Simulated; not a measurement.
# TmPt, PBE +U: a self-consistent calculation at fixed positions

Program: an electronic-structure code (development build), plane waves with its own PAW datasets. The cell is a known structure type with other elements put in, then strained and with its atoms displaced. It was generated, and needn't be a real material.

## Input

Lengths are in Å, energies in eV and positions fractional. Keys for the starting density, mixing and convergence are left out.

```yaml
crystal:
  lattice:
    - [3.516908, -0.076736, -0.042016]
    - [-0.076736, 3.467474, 0.07199]
    - [-0.042016, 0.07199, 3.519594]
  atoms:
    - { symbol: Tm, position: [0.500488, 0.450546, 0.488378] }
    - { symbol: Pt, position: [0.016801, 0.026609, 0.937458] }
kpoints:
  mp_grid: { grid: [5, 5, 5], shift: [0.5, 0.0, 0.5] }
magnetization:
  spin_polarized: false
scf:
  occupations: { method: gaussian, width: 0.1066 }
hamiltonian:
  pseudopotentials: { kind: paw }
  xc: pbe
  hubbard:
    projectors: all-electron-ortho-atomic
    sites: [{ species: Tm, l: f, u: 4.84, j: 0.62 }]
basis:
  ecutwfc: 420
```

## Result

- Free energy: -25434.3180 eV per cell, -12717.1590 eV per atom (its zero depends on the PAW datasets)
- Energy extrapolated to zero smearing: -25434.2920 eV per cell
- Valence electrons: 41
- k-points at the start of the run: 63
- Spin: not polarised

Electrons near each atom are the smooth valence density's integral over a sphere (radii in Å: Tm 1.40, Pt 1.40). The spheres may overlap, only waves up to 11 Å⁻¹ are summed, and the values aren't ionic charges.

| Atom | Electrons |
|---|---|
| Tm 1 | 20.99 |
| Pt 2 | 17.01 |

Eigenvalues of the Hubbard occupation matrices (for one spin):

- Tm 1 4f: 0.37 0.99 1.00 1.00 1.00 1.00 1.00

Long-wave Fourier components of the smooth valence density, as its integral over the cell times exp(-iG·r), in electrons:

| h k l | d, Å | Re | Im |
|---|---|---|---|
| 0 0 1 | 3.517 | -5.64 | 3.54 |
| 1 0 0 | 3.514 | -4.80 | -1.27 |
| 0 1 0 | 3.463 | -4.09 | -7.31 |
| 1 -1 0 | 2.521 | 22.4 | -3.80 |
| 0 1 1 | 2.519 | 21.9 | 7.30 |
| 1 0 -1 | 2.514 | 21.9 | -5.37 |
| 1 0 1 | 2.458 | 22.2 | 3.44 |
| 0 1 -1 | 2.419 | 20.5 | -1.33 |
| 1 1 0 | 2.415 | 21.3 | 1.83 |
| 1 -1 -1 | 2.095 | -4.83 | 2.38 |
| 1 -1 1 | 2.006 | -5.67 | 5.57 |
| 1 1 1 | 2.003 | -4.56 | -3.58 |
| 1 1 -1 | 1.979 | -6.37 | -6.50 |
| 0 0 2 | 1.758 | 13.5 | 4.98 |

This state isn't known to be the ground state.
